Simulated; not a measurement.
# F3Pb2, revPBE: a self-consistent calculation at fixed positions

Program: an electronic-structure code (development build), plane waves with its own PAW datasets. The cell is a crystal's, with a point defect. It was generated, and needn't be a real material.

## Input

Lengths are in Å, energies in eV and positions fractional. Keys for the starting density, mixing and convergence are left out.

```yaml
crystal:
  lattice:
    - [-2.873827, 0.036032, 2.816908]
    - [2.910335, -0.063436, 2.853416]
    - [-0.099468, 6.076497, -0.027404]
  atoms:
    - { symbol: F, position: [0.948423, 0.497171, 0.222924] }
    - { symbol: F, position: [0.011687, 0.538504, 0.730664] }
    - { symbol: F, position: [0.470043, 0.991747, 0.239869] }
    - { symbol: Pb, position: [0.968591, 0.045435, 0.02349] }
    - { symbol: Pb, position: [0.473637, 0.452653, 0.494351] }
kpoints:
  mp_grid: { grid: [5, 5, 3], shift: [0.0, 0.5, 0.0] }
magnetization:
  spin_polarized: false
scf:
  occupations: { method: fermi_dirac }
  lower_state_search: "off"
hamiltonian:
  pseudopotentials: { kind: paw }
  xc: revpbe
basis:
  ecutwfc: 420
```

## Result

- Free energy: -26264.6702 eV per cell, -5252.9340 eV per atom (its zero depends on the PAW datasets)
- Energy extrapolated to zero smearing: -26264.6353 eV per cell
- Valence electrons: 49
- k-points at the start of the run: 38
- Spin: not polarised

Electrons near each atom are the smooth valence density's integral over a sphere (radii in Å: F 0.96, Pb 1.40). The spheres may overlap, only waves up to 11 Å⁻¹ are summed, and the values aren't ionic charges.

| Atom | Electrons |
|---|---|
| F 1 | 6.73 |
| F 2 | 6.68 |
| F 3 | 6.70 |
| Pb 4 | 11.88 |
| Pb 5 | 11.83 |

Long-wave Fourier components of the smooth valence density, as its integral over the cell times exp(-iG·r), in electrons:

| h k l | d, Å | Re | Im |
|---|---|---|---|
| 0 0 1 | 6.074 | 0.61 | -8.58 |
| 0 1 0 | 4.074 | -5.89 | -3.73 |
| 1 0 0 | 4.023 | 5.80 | 0.65 |
| 0 1 -1 | 3.431 | 17.7 | 6.46 |
| 1 0 1 | 3.380 | 17.6 | 8.42 |
| 0 1 1 | 3.337 | 14.2 | -6.52 |
| 1 0 -1 | 3.328 | 14.7 | -1.90 |
| 0 0 2 | 3.037 | -1.30 | -5.53 |
| 1 -1 0 | 2.891 | -2.41 | -0.92 |
| 1 1 0 | 2.835 | -2.04 | 1.14 |
| 1 -1 1 | 2.645 | -2.20 | 7.40 |
| 1 1 -1 | 2.578 | 4.47 | -7.55 |
| 1 -1 -1 | 2.577 | -0.28 | -0.20 |
| 1 1 1 | 2.560 | -4.33 | -0.23 |

This state isn't known to be the ground state.
